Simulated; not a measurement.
# I2Pd4Al, a composed functional: a self-consistent calculation at fixed positions

Program: an electronic-structure code (development build), plane waves with its own PAW datasets. The cell is a crystal's, with a point defect. It was generated, and needn't be a real material.

## Input

Lengths are in Å, energies in eV and positions fractional. Keys for the starting density, mixing and convergence are left out.

```yaml
crystal:
  lattice:
    - [0.005167, 4.148446, 0.005973]
    - [4.081028, 0.005167, -0.05847]
    - [2.184216, 2.062391, -9.861862]
  atoms:
    - { symbol: I, position: [0.198566, 0.161077, 0.648565] }
    - { symbol: I, position: [0.885949, 0.776297, 0.377841] }
    - { symbol: Pd, position: [0.582317, 0.13904, 0.81918] }
    - { symbol: Pd, position: [0.116578, 0.588584, 0.82647] }
    - { symbol: Pd, position: [0.375103, 0.893759, 0.156344] }
    - { symbol: Pd, position: [0.940282, 0.425608, 0.166309] }
    - { symbol: Al, position: [0.504316, 0.481224, 0.994432] }
kpoints:
  mp_grid: { grid: [5, 5, 2], shift: [0.0, 0.5, 0.0] }
magnetization:
  spin_polarized: false
scf:
  occupations: { method: fermi_dirac }
  lower_state_search: "off"
hamiltonian:
  pseudopotentials: { kind: paw }
  xc: { exchange: r2scan, correlation: pbesol }
basis:
  ecutwfc: 500
```

## Result

- Free energy: -43595.1336 eV per cell, -6227.8762 eV per atom (its zero depends on the PAW datasets)
- Energy extrapolated to zero smearing: -43595.0510 eV per cell
- Valence electrons: 109
- k-points at the start of the run: 26
- Spin: not polarised

Electrons near each atom are the smooth valence density's integral over a sphere (radii in Å: I 1.40, Pd 1.40, Al 1.40). The spheres may overlap, only waves up to 11 Å⁻¹ are summed, and the values aren't ionic charges.

| Atom | Electrons |
|---|---|
| I 1 | 15.17 |
| I 2 | 15.09 |
| Pd 3 | 17.34 |
| Pd 4 | 17.33 |
| Pd 5 | 17.27 |
| Pd 6 | 17.20 |
| Al 7 | 2.16 |

Long-wave Fourier components of the smooth valence density, as its integral over the cell times exp(-iG·r), in electrons:

| h k l | d, Å | Re | Im |
|---|---|---|---|
| 0 0 1 | 9.833 | 14.9 | 3.47 |
| 0 0 2 | 4.916 | -33.6 | -2.37 |
| 1 0 0 | 4.061 | 13.6 | -10.9 |
| 1 0 1 | 4.057 | 3.86 | -11.5 |
| 0 1 1 | 4.018 | 13.5 | 0.90 |
| 0 1 0 | 3.972 | 3.07 | 0.65 |
| 1 0 -1 | 3.510 | -20.6 | 4.58 |
| 0 1 2 | 3.509 | -15.7 | -0.53 |
| 1 0 2 | 3.501 | -22.1 | 7.70 |
| 0 1 -1 | 3.420 | -27.1 | -4.68 |
| 0 0 3 | 3.277 | -30.8 | -11.9 |
| 1 1 1 | 2.913 | -23.8 | -0.59 |
| 1 -1 0 | 2.905 | -27.0 | -10.8 |
| 0 1 3 | 2.873 | 19.2 | -2.54 |

This state isn't known to be the ground state.
